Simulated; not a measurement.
# Sn4Pd4, r2SCAN: a self-consistent calculation at fixed positions

Program: an electronic-structure code (development build), plane waves with its own PAW datasets. The cell matches entry 1538805 of the Crystallography Open Database, at 0.982 times its volume per atom.

## Input

Lengths are in Å, energies in eV and positions fractional. Keys for the starting density, mixing and convergence are left out.

```yaml
crystal:
  lattice:
    - [6.27165143, 0.0, 0.0]
    - [0.0, 3.83654113, 0.0]
    - [0.0, 0.0, 6.08280614]
  atoms:
    - { symbol: Sn, position: [0.59, 0.25, 0.182] }
    - { symbol: Sn, position: [0.91, 0.25, 0.682] }
    - { symbol: Sn, position: [0.09, 0.75, 0.318] }
    - { symbol: Sn, position: [0.41, 0.75, 0.818] }
    - { symbol: Pd, position: [0.182, 0.25, 0.007] }
    - { symbol: Pd, position: [0.318, 0.25, 0.507] }
    - { symbol: Pd, position: [0.682, 0.75, 0.493] }
    - { symbol: Pd, position: [0.818, 0.75, 0.993] }
kpoints:
  mp_grid: { grid: [3, 5, 3], shift: [0.5, 0.5, 0.0] }
magnetization:
  spin_polarized: false
scf:
  occupations: { method: fermi_dirac, width: 0.0107 }
  lower_state_search: "off"
hamiltonian:
  pseudopotentials: { kind: paw }
  xc: r2scan
basis:
  ecutwfc: 500
```

## Result

- Free energy: -52101.2281 eV per cell, -6512.6535 eV per atom (its zero depends on the PAW datasets)
- Energy extrapolated to zero smearing: -52101.2258 eV per cell
- Valence electrons: 128
- k-points at the start of the run: 12
- Spin: not polarised

Electrons near each atom are the smooth valence density's integral over a sphere (radii in Å: Sn 1.40, Pd 1.40). The spheres may overlap, only waves up to 11 Å⁻¹ are summed, and the values aren't ionic charges.

| Atom | Electrons |
|---|---|
| Sn 1 | 12.40 |
| Sn 2 | 12.40 |
| Sn 3 | 12.40 |
| Sn 4 | 12.40 |
| Pd 5 | 17.51 |
| Pd 6 | 17.51 |
| Pd 7 | 17.51 |
| Pd 8 | 17.51 |

Long-wave Fourier components of the smooth valence density, as its integral over the cell times exp(-iG·r), in electrons:

| h k l | d, Å | Re | Im |
|---|---|---|---|
| 1 0 1 | 4.366 | 9.39 | 0.00 |
| 1 0 -1 | 4.366 | 9.39 | 0.00 |
| 1 1 0 | 3.273 | -26.6 | 0.00 |
| 1 -1 0 | 3.273 | 26.6 | 0.00 |
| 2 0 0 | 3.136 | -17.4 | 0.00 |
| 0 0 2 | 3.041 | 25.4 | 0.00 |
| 1 1 1 | 2.882 | 23.3 | 0.00 |
| 1 1 -1 | 2.882 | -23.3 | 0.00 |
| 1 -1 1 | 2.882 | -23.3 | 0.00 |
| 1 -1 -1 | 2.882 | 23.3 | 0.00 |
| 2 0 1 | 2.787 | -26.5 | 0.00 |
| 2 0 -1 | 2.787 | 26.5 | 0.00 |
| 1 0 2 | 2.737 | 8.74 | 0.00 |
| 1 0 -2 | 2.737 | -8.74 | 0.00 |

This state isn't known to be the ground state.
